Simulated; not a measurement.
# Rb2Cl6V2, r2SCAN: a self-consistent calculation at fixed positions

Program: an electronic-structure code (development build), plane waves with its own PAW datasets. The cell is strained, with displaced atoms. It was generated, and needn't be a real material.

## Input

Lengths are in Å, energies in eV and positions fractional. Keys for the starting density, mixing and convergence are left out.

```yaml
crystal:
  lattice:
    - [7.267378, -0.077682, -0.046421]
    - [-3.700963, 6.084214, 0.020137]
    - [-0.039403, -0.003012, 5.977447]
  atoms:
    - { symbol: Rb, position: [0.346751, 0.674343, 0.692084] }
    - { symbol: Rb, position: [0.705479, 0.361462, 0.241246] }
    - { symbol: Cl, position: [0.130362, 0.283614, 0.207206] }
    - { symbol: Cl, position: [0.915773, 0.229987, 0.674956] }
    - { symbol: Cl, position: [0.703052, 0.843332, 0.230392] }
    - { symbol: Cl, position: [0.762177, 0.646552, 0.772026] }
    - { symbol: Cl, position: [0.157611, 0.819982, 0.250297] }
    - { symbol: Cl, position: [0.294072, 0.135296, 0.74953] }
    - { symbol: V, position: [0.00187, 0.968373, 0.982438] }
    - { symbol: V, position: [0.969624, 0.975631, 0.514464] }
kpoints:
  mp_grid: { grid: [3, 3, 3], shift: [0.0, 0.0, 0.5] }
magnetization:
  spin_polarized: false
scf:
  occupations: { method: gaussian, width: 0.0302 }
  lower_state_search: "off"
hamiltonian:
  pseudopotentials: { kind: paw }
  xc: r2scan
basis:
  ecutwfc: 500
```

## Result

- Free energy: -18905.8554 eV per cell, -1890.5855 eV per atom (its zero depends on the PAW datasets)
- Energy extrapolated to zero smearing: -18905.8529 eV per cell
- Valence electrons: 86
- k-points at the start of the run: 14
- Spin: not polarised

Electrons near each atom are the smooth valence density's integral over a sphere (radii in Å: Rb 1.40, Cl 1.28, V 1.40). The spheres may overlap, only waves up to 11 Å⁻¹ are summed, and the values aren't ionic charges.

| Atom | Electrons |
|---|---|
| Rb 1 | 7.45 |
| Rb 2 | 7.45 |
| Cl 3 | 6.30 |
| Cl 4 | 6.31 |
| Cl 5 | 6.33 |
| Cl 6 | 6.31 |
| Cl 7 | 6.25 |
| Cl 8 | 6.33 |
| V 9 | 12.24 |
| V 10 | 12.15 |

Long-wave Fourier components of the smooth valence density, as its integral over the cell times exp(-iG·r), in electrons:

| h k l | d, Å | Re | Im |
|---|---|---|---|
| 1 -1 0 | 6.288 | 24.8 | -0.62 |
| 1 0 0 | 6.168 | 26.2 | 2.61 |
| 0 1 0 | 6.044 | 20.2 | 3.69 |
| 0 0 1 | 5.977 | -1.76 | 1.43 |
| 1 -1 -1 | 4.355 | 5.77 | -9.82 |
| 1 0 -1 | 4.318 | -4.49 | 0.38 |
| 1 -1 1 | 4.309 | 0.66 | -1.46 |
| 1 0 1 | 4.268 | 4.57 | -2.07 |
| 0 1 -1 | 4.253 | 1.40 | 0.08 |
| 0 1 1 | 4.247 | -1.47 | 0.71 |
| 2 -1 0 | 3.633 | 19.4 | 4.48 |
| 1 -2 0 | 3.557 | 19.5 | -5.13 |
| 1 1 0 | 3.492 | 18.7 | -5.76 |
| 2 -2 0 | 3.144 | 4.91 | -1.71 |

This state isn't known to be the ground state.
